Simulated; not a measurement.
# YRe2Si2, PBE: a self-consistent calculation at fixed positions

Program: an electronic-structure code (development build), plane waves with its own PAW datasets. The cell is a known structure type with other elements put in, then strained and with its atoms displaced. It was generated, and needn't be a real material.

## Input

Lengths are in Å, energies in eV and positions fractional. Keys for the starting density, mixing and convergence are left out.

```yaml
crystal:
  lattice:
    - [0.13624, 4.150968, 0.061931]
    - [3.986485, 0.13624, 0.034567]
    - [2.020861, 2.07104, -4.626141]
  atoms:
    - { symbol: "Y", position: [0.000566, 0.980205, 0.015484] }
    - { symbol: Re, position: [0.741532, 0.234854, 0.51971] }
    - { symbol: Re, position: [0.271166, 0.740354, 0.502159] }
    - { symbol: Si, position: [0.37051, 0.370461, 0.265971] }
    - { symbol: Si, position: [0.608434, 0.628807, 0.76424] }
kpoints:
  mp_grid: { grid: [5, 5, 4], shift: [0.0, 0.0, 0.5] }
magnetization:
  spin_polarized: false
scf:
  occupations: { method: fermi_dirac }
  lower_state_search: "off"
hamiltonian:
  pseudopotentials: { kind: paw }
  xc: pbe
basis:
  ecutwfc: 420
```

## Result

- Free energy: -26857.3739 eV per cell, -5371.4748 eV per atom (its zero depends on the PAW datasets)
- Energy extrapolated to zero smearing: -26857.3241 eV per cell
- Valence electrons: 49
- k-points at the start of the run: 50
- Spin: not polarised

Electrons near each atom are the smooth valence density's integral over a sphere (radii in Å: Y 1.40, Re 1.40, Si 1.40). The spheres may overlap, only waves up to 11 Å⁻¹ are summed, and the values aren't ionic charges.

| Atom | Electrons |
|---|---|
| Y 1 | 9.04 |
| Re 2 | 14.21 |
| Re 3 | 14.24 |
| Si 4 | 4.57 |
| Si 5 | 4.52 |

Long-wave Fourier components of the smooth valence density, as its integral over the cell times exp(-iG·r), in electrons:

| h k l | d, Å | Re | Im |
|---|---|---|---|
| 0 0 1 | 4.672 | -15.4 | 0.83 |
| 1 0 0 | 3.829 | 2.02 | -0.14 |
| 1 0 1 | 3.746 | 4.88 | -0.68 |
| 0 1 0 | 3.682 | 4.38 | 0.85 |
| 0 1 1 | 3.641 | 4.72 | 0.42 |
| 1 1 1 | 2.970 | -8.92 | 0.57 |
| 1 -1 0 | 2.779 | -8.47 | 1.33 |
| 1 1 0 | 2.545 | 17.6 | 1.03 |
| 1 0 -1 | 2.526 | 7.08 | 0.60 |
| 0 1 -1 | 2.472 | 3.88 | 0.81 |
| 1 1 2 | 2.470 | 16.8 | -1.57 |
| 1 0 2 | 2.455 | 4.98 | -0.92 |
| 0 1 2 | 2.434 | 3.51 | -0.37 |
| 1 -1 -1 | 2.398 | 16.2 | -0.73 |

This state isn't known to be the ground state.
